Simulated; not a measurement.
# SrAg2Si2, PBE: a self-consistent calculation at fixed positions

Program: an electronic-structure code (development build), plane waves with its own PAW datasets. The cell is a known structure type with other elements put in, at an estimated volume. It was generated, and needn't be a real material.

## Input

Lengths are in Å, energies in eV and positions fractional. Keys for the starting density, mixing and convergence are left out.

```yaml
crystal:
  lattice:
    - [0.0, 4.618582, 0.0]
    - [4.618582, 0.0, 0.0]
    - [2.309291, 2.309291, -5.507535]
  atoms:
    - { symbol: Sr, position: [0.0, 0.0, 0.0] }
    - { symbol: Ag, position: [0.75, 0.25, 0.5] }
    - { symbol: Ag, position: [0.25, 0.75, 0.5] }
    - { symbol: Si, position: [0.388, 0.388, 0.224] }
    - { symbol: Si, position: [0.612, 0.612, 0.776] }
kpoints:
  mp_grid: { grid: [4, 4, 3], shift: [0.0, 0.0, 0.5] }
magnetization:
  spin_polarized: false
scf:
  occupations: { method: cold, width: 0.0172 }
  lower_state_search: "off"
hamiltonian:
  pseudopotentials: { kind: paw }
  xc: pbe
basis:
  ecutwfc: 420
```

## Result

- Free energy: -19998.0919 eV per cell, -3999.6184 eV per atom (its zero depends on the PAW datasets)
- Energy extrapolated to zero smearing: -19998.0920 eV per cell
- Valence electrons: 56
- k-points at the start of the run: 17
- Spin: not polarised

Electrons near each atom are the smooth valence density's integral over a sphere (radii in Å: Sr 1.40, Ag 1.40, Si 1.40). The spheres may overlap, only waves up to 11 Å⁻¹ are summed, and the values aren't ionic charges.

| Atom | Electrons |
|---|---|
| Sr 1 | 7.98 |
| Ag 2 | 18.01 |
| Ag 3 | 18.01 |
| Si 4 | 3.12 |
| Si 5 | 3.12 |

Long-wave Fourier components of the smooth valence density, as its integral over the cell times exp(-iG·r), in electrons:

| h k l | d, Å | Re | Im |
|---|---|---|---|
| 0 0 1 | 5.508 | -24.9 | 0.00 |
| 0 1 0 | 4.259 | 3.12 | 0.00 |
| 0 1 1 | 4.259 | 3.13 | 0.00 |
| 1 0 0 | 4.259 | 3.12 | 0.00 |
| 1 0 1 | 4.259 | 3.13 | 0.00 |
| 1 1 1 | 3.266 | -19.1 | 0.00 |
| 1 -1 0 | 3.266 | -19.1 | 0.00 |
| 0 1 2 | 2.874 | 5.25 | 0.00 |
| 0 1 -1 | 2.874 | 5.25 | 0.00 |
| 1 0 2 | 2.874 | 5.25 | 0.00 |
| 1 0 -1 | 2.874 | 5.25 | 0.00 |
| 1 1 0 | 2.809 | 28.5 | 0.00 |
| 1 1 2 | 2.809 | 28.5 | 0.00 |
| 1 -1 1 | 2.809 | 28.5 | 0.00 |

This state isn't known to be the ground state.
